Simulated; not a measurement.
# InPt2Ce, a composed functional +U: a self-consistent calculation at fixed positions

Program: an electronic-structure code (development build), plane waves with its own PAW datasets. The cell is a known structure type with other elements put in, then strained and with its atoms displaced. It was generated, and needn't be a real material.

## Input

Lengths are in Å, energies in eV and positions fractional. Keys for the starting density, mixing and convergence are left out.

```yaml
crystal:
  lattice:
    - [-0.053417, 3.518395, 3.499323]
    - [3.390338, 0.110608, 3.335299]
    - [3.494006, 3.458038, 0.00694]
  atoms:
    - { symbol: In, position: [0.49928, 0.481034, 0.511716] }
    - { symbol: Pt, position: [0.244788, 0.254115, 0.238536] }
    - { symbol: Pt, position: [0.744018, 0.730014, 0.764296] }
    - { symbol: Ce, position: [0.006587, 0.001877, 0.022189] }
kpoints:
  mp_grid: { grid: [5, 5, 5], shift: [0.5, 0.0, 0.5] }
magnetization:
  spin_polarized: false
scf:
  occupations: { method: fermi_dirac }
hamiltonian:
  pseudopotentials: { kind: paw }
  xc: { exchange: r2scan, correlation: pbe }
  hubbard:
    projectors: all-electron-ortho-atomic
    sites: [{ species: Ce, l: f, u_eff: 6.46 }]
basis:
  ecutwfc: 500
```

## Result

- Free energy: -37271.1866 eV per cell, -9317.7966 eV per atom (its zero depends on the PAW datasets)
- Energy extrapolated to zero smearing: -37271.1264 eV per cell
- Valence electrons: 61
- k-points at the start of the run: 63
- Spin: not polarised

Electrons near each atom are the smooth valence density's integral over a sphere (radii in Å: In 1.40, Pt 1.40, Ce 1.40). The spheres may overlap, only waves up to 11 Å⁻¹ are summed, and the values aren't ionic charges.

| Atom | Electrons |
|---|---|
| In 1 | 11.49 |
| Pt 2 | 17.06 |
| Pt 3 | 17.06 |
| Ce 4 | 9.35 |

Eigenvalues of the Hubbard occupation matrices (for one spin):

- Ce 4 4f: 0.01 0.01 0.01 0.01 0.02 0.02 0.26

Long-wave Fourier components of the smooth valence density, as its integral over the cell times exp(-iG·r), in electrons:

| h k l | d, Å | Re | Im |
|---|---|---|---|
| 1 0 0 | 4.077 | -2.68 | -0.33 |
| 1 1 1 | 3.993 | -2.85 | -1.76 |
| 0 0 1 | 3.981 | -0.52 | -0.27 |
| 0 1 0 | 3.824 | -4.68 | -1.25 |
| 0 1 1 | 3.466 | -10.7 | -1.49 |
| 1 0 1 | 3.429 | -10.6 | -2.24 |
| 1 1 0 | 3.408 | -10.5 | -1.33 |
| 1 0 -1 | 2.488 | 26.9 | 1.55 |
| 2 1 1 | 2.481 | 26.7 | 1.65 |
| 1 1 2 | 2.458 | 26.3 | 0.12 |
| 1 -1 0 | 2.418 | 25.8 | -1.02 |
| 1 2 1 | 2.376 | 24.9 | 2.60 |
| 0 1 -1 | 2.359 | 24.6 | 2.40 |
| 1 -1 -1 | 2.112 | -3.33 | 0.43 |

This state isn't known to be the ground state.
